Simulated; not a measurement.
# Sm2Pd2K2O6, PBE: a self-consistent calculation at fixed positions

Program: an electronic-structure code (development build), plane waves with its own PAW datasets. The cell is strained, with displaced atoms. It was generated, and needn't be a real material.

## Input

Lengths are in Å, energies in eV and positions fractional. Keys for the starting density, mixing and convergence are left out.

```yaml
crystal:
  lattice:
    - [-0.004297, 3.860184, 0.002593]
    - [6.437992, -1.937258, -0.011888]
    - [1.839443, -0.006722, -6.989273]
  atoms:
    - { symbol: Sm, position: [0.660203, 0.308199, 0.920099] }
    - { symbol: Sm, position: [0.354518, 0.694616, 0.083853] }
    - { symbol: Pd, position: [0.005235, 0.015649, 0.224618] }
    - { symbol: Pd, position: [0.986023, 0.983721, 0.783174] }
    - { symbol: K, position: [0.348965, 0.715495, 0.566475] }
    - { symbol: K, position: [0.646358, 0.284255, 0.439977] }
    - { symbol: O, position: [0.824783, 0.656397, 0.875254] }
    - { symbol: O, position: [0.163481, 0.33948, 0.129189] }
    - { symbol: O, position: [0.491933, 0.984733, 0.801591] }
    - { symbol: O, position: [0.492491, 0.011446, 0.201998] }
    - { symbol: O, position: [0.158161, 0.298761, 0.731091] }
    - { symbol: O, position: [0.847392, 0.693367, 0.270737] }
kpoints:
  mp_grid: { grid: [5, 3, 3], shift: [0.5, 0.5, 0.5] }
magnetization:
  spin_polarized: false
scf:
  occupations: { method: fermi_dirac, width: 0.0449 }
  lower_state_search: "off"
hamiltonian:
  pseudopotentials: { kind: paw }
  xc: pbe
basis:
  ecutwfc: 420
```

## Result

- Free energy: -36912.7030 eV per cell, -3076.0586 eV per atom (its zero depends on the PAW datasets)
- Energy extrapolated to zero smearing: -36912.5098 eV per cell
- Valence electrons: 122
- k-points at the start of the run: 23
- Spin: not polarised

Electrons near each atom are the smooth valence density's integral over a sphere (radii in Å: Sm 1.40, Pd 1.40, K 1.40, O 0.95). The spheres may overlap, only waves up to 11 Å⁻¹ are summed, and the values aren't ionic charges.

| Atom | Electrons |
|---|---|
| Sm 1 | 13.85 |
| Sm 2 | 13.85 |
| Pd 3 | 17.89 |
| Pd 4 | 17.93 |
| K 5 | 7.91 |
| K 6 | 7.92 |
| O 7 | 5.68 |
| O 8 | 5.68 |
| O 9 | 5.78 |
| O 10 | 5.77 |
| O 11 | 5.67 |
| O 12 | 5.66 |

Long-wave Fourier components of the smooth valence density, as its integral over the cell times exp(-iG·r), in electrons:

| h k l | d, Å | Re | Im |
|---|---|---|---|
| 0 0 1 | 6.986 | 25.9 | -0.30 |
| 0 1 0 | 6.221 | 20.7 | 0.11 |
| 0 1 1 | 5.381 | 6.47 | 0.14 |
| 0 1 -1 | 4.148 | -5.01 | 0.17 |
| 1 -1 0 | 3.689 | 7.81 | 0.50 |
| 1 0 0 | 3.685 | 8.14 | 0.78 |
| 0 0 2 | 3.493 | -23.2 | 0.89 |
| 0 1 2 | 3.446 | -21.5 | 0.70 |
| 1 -1 -1 | 3.371 | -1.87 | 0.49 |
| 1 0 1 | 3.365 | -3.06 | 0.62 |
| 1 0 -1 | 3.163 | 4.27 | 0.85 |
| 1 -1 1 | 3.163 | 4.26 | 0.45 |
| 0 2 1 | 3.158 | -7.67 | 0.19 |
| 0 2 0 | 3.111 | -1.70 | 0.09 |

This state isn't known to be the ground state.
